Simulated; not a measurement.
# Sm2O2I2, PBE +U: a self-consistent calculation at fixed positions

Program: an electronic-structure code (development build), plane waves with its own PAW datasets. The cell is a known structure type with other elements put in, at an estimated volume. It was generated, and needn't be a real material.

## Input

Lengths are in Å, energies in eV and positions fractional. Keys for the starting density, mixing and convergence are left out.

```yaml
crystal:
  lattice:
    - [3.956228, 0.0, 0.0]
    - [0.0, 3.956228, 0.0]
    - [0.0, 0.0, 9.328369]
  atoms:
    - { symbol: Sm, position: [0.0, 0.5, 0.125], spin: 5.0 }
    - { symbol: Sm, position: [0.5, 0.0, 0.875], spin: -5.0 }
    - { symbol: O, position: [0.0, 0.0, 0.0], spin: 0.0 }
    - { symbol: O, position: [0.5, 0.5, 0.0], spin: 0.0 }
    - { symbol: I, position: [0.0, 0.5, 0.68], spin: 0.0 }
    - { symbol: I, position: [0.5, 0.0, 0.32], spin: 0.0 }
kpoints:
  mp_grid: { grid: [5, 5, 2], shift: [0.5, 0.5, 0.0] }
magnetization:
  spin_polarized: true
scf:
  occupations: { method: fermi_dirac }
hamiltonian:
  pseudopotentials: { kind: paw }
  xc: pbe
  hubbard:
    projectors: all-electron-ortho-atomic
    sites: [{ species: Sm, l: f, u_eff: 7.14 }]
    double_counting: amf
basis:
  ecutwfc: 420
```

## Result

- Free energy: -32675.2292 eV per cell, -5445.8715 eV per atom (its zero depends on the PAW datasets)
- Energy extrapolated to zero smearing: -32675.2292 eV per cell
- Valence electrons: 78
- k-points at the start of the run: 26 (the crystal's symmetry wasn't imposed)
- Spin: collinear
- Total spin moment of the cell: about 0.0 μB

Electrons near each atom are the smooth valence density's integral over a sphere (radii in Å: Sm 1.40, O 0.95, I 1.40). The spheres may overlap, only waves up to 11 Å⁻¹ are summed, and the values aren't ionic charges. The spin moments are the program's own, from other spheres that don't overlap.

| Atom | Electrons | Spin moment, μB |
|---|---|---|
| Sm 1 | 13.69 | 0.95 |
| Sm 2 | 13.69 | -0.95 |
| O 3 | 5.74 | 0.00 |
| O 4 | 5.74 | 0.00 |
| I 5 | 15.16 | 0.00 |
| I 6 | 15.16 | 0.00 |

Long-wave Fourier components of the smooth valence density, as its integral over the cell times exp(-iG·r), in electrons:

| h k l | d, Å | Re | Im |
|---|---|---|---|
| 0 0 1 | 9.328 | 18.9 | 0.00 |
| 0 0 2 | 4.664 | -6.17 | 0.00 |
| 0 1 1 | 3.642 | 0.00 | -7.05 |
| 0 1 -1 | 3.642 | 0.00 | 7.05 |
| 1 0 1 | 3.642 | 0.00 | 7.05 |
| 1 0 -1 | 3.642 | 0.00 | -7.05 |
| 0 0 3 | 3.110 | 16.9 | 0.00 |
| 0 1 2 | 3.017 | -0.01 | 33.0 |
| 0 1 -2 | 3.017 | 0.00 | -33.0 |
| 1 0 2 | 3.017 | 0.00 | -33.0 |
| 1 0 -2 | 3.017 | -0.01 | 33.0 |
| 1 1 0 | 2.797 | -26.3 | -0.01 |
| 1 -1 0 | 2.797 | -26.3 | 0.00 |
| 1 1 1 | 2.680 | 5.33 | -0.01 |

This state isn't known to be the ground state. An open f shell has many self-consistent states, and a run often ends in a higher one.
